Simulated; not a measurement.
# SmO6K2Re, PBE: a self-consistent calculation at fixed positions

Program: an electronic-structure code (development build), plane waves with its own PAW datasets. The cell is a known structure type with other elements put in, at an estimated volume. It was generated, and needn't be a real material.

## Input

Lengths are in Å, energies in eV and positions fractional. Keys for the starting density, mixing and convergence are left out.

```yaml
crystal:
  lattice:
    - [0.0, 4.21233199, 4.21233199]
    - [4.21233199, 0.0, 4.21233199]
    - [4.21233199, 4.21233199, 0.0]
  atoms:
    - { symbol: Sm, position: [0.5, 0.5, 0.5] }
    - { symbol: O, position: [0.75, 0.25, 0.25] }
    - { symbol: O, position: [0.25, 0.75, 0.25] }
    - { symbol: O, position: [0.25, 0.75, 0.75] }
    - { symbol: O, position: [0.75, 0.25, 0.75] }
    - { symbol: O, position: [0.25, 0.25, 0.75] }
    - { symbol: O, position: [0.75, 0.75, 0.25] }
    - { symbol: K, position: [0.25, 0.25, 0.25] }
    - { symbol: K, position: [0.75, 0.75, 0.75] }
    - { symbol: Re, position: [0.0, 0.0, 0.0] }
kpoints:
  mp_grid: { grid: [4, 4, 4], shift: [0.0, 0.0, 0.0] }
magnetization:
  spin_polarized: true
scf:
  occupations: { method: fermi_dirac }
hamiltonian:
  pseudopotentials: { kind: paw }
  xc: pbe
basis:
  ecutwfc: 420
```

## Result

- Free energy: -25595.3481 eV per cell, -2559.5348 eV per atom (its zero depends on the PAW datasets)
- Energy extrapolated to zero smearing: -25595.2326 eV per cell
- Valence electrons: 85
- k-points at the start of the run: 8
- Spin: collinear
- Total spin moment of the cell: about 5.0 μB

Electrons near each atom are the smooth valence density's integral over a sphere (radii in Å: Sm 1.40, O 0.95, K 1.40, Re 1.40). The spheres may overlap, only waves up to 11 Å⁻¹ are summed, and the values aren't ionic charges. The spin moments are the program's own, from other spheres that don't overlap.

| Atom | Electrons | Spin moment, μB |
|---|---|---|
| Sm 1 | 14.34 | 4.40 |
| O 2 | 5.61 | -0.07 |
| O 3 | 5.61 | -0.07 |
| O 4 | 5.61 | -0.07 |
| O 5 | 5.61 | -0.07 |
| O 6 | 5.61 | -0.07 |
| O 7 | 5.61 | -0.07 |
| K 8 | 7.85 | 0.00 |
| K 9 | 7.85 | 0.00 |
| Re 10 | 13.32 | 0.44 |

Long-wave Fourier components of the smooth valence density, as its integral over the cell times exp(-iG·r), in electrons:

| h k l | d, Å | Re | Im |
|---|---|---|---|
| 0 0 1 | 4.864 | -0.83 | 0.00 |
| 0 1 0 | 4.864 | -0.83 | 0.00 |
| 1 0 0 | 4.864 | -0.83 | 0.00 |
| 1 1 1 | 4.864 | -0.83 | 0.00 |
| 0 1 1 | 4.212 | 19.2 | 0.00 |
| 1 0 1 | 4.212 | 19.2 | 0.00 |
| 1 1 0 | 4.212 | 19.2 | 0.00 |
| 0 1 -1 | 2.979 | 17.5 | 0.00 |
| 1 0 -1 | 2.979 | 17.5 | 0.00 |
| 1 1 2 | 2.979 | 17.5 | 0.00 |
| 1 2 1 | 2.979 | 17.5 | 0.00 |
| 1 -1 0 | 2.979 | 17.5 | 0.00 |
| 2 1 1 | 2.979 | 17.5 | 0.00 |
| 0 1 2 | 2.540 | -0.65 | 0.00 |

This state isn't known to be the ground state. An open f shell has many self-consistent states, and a run often ends in a higher one.
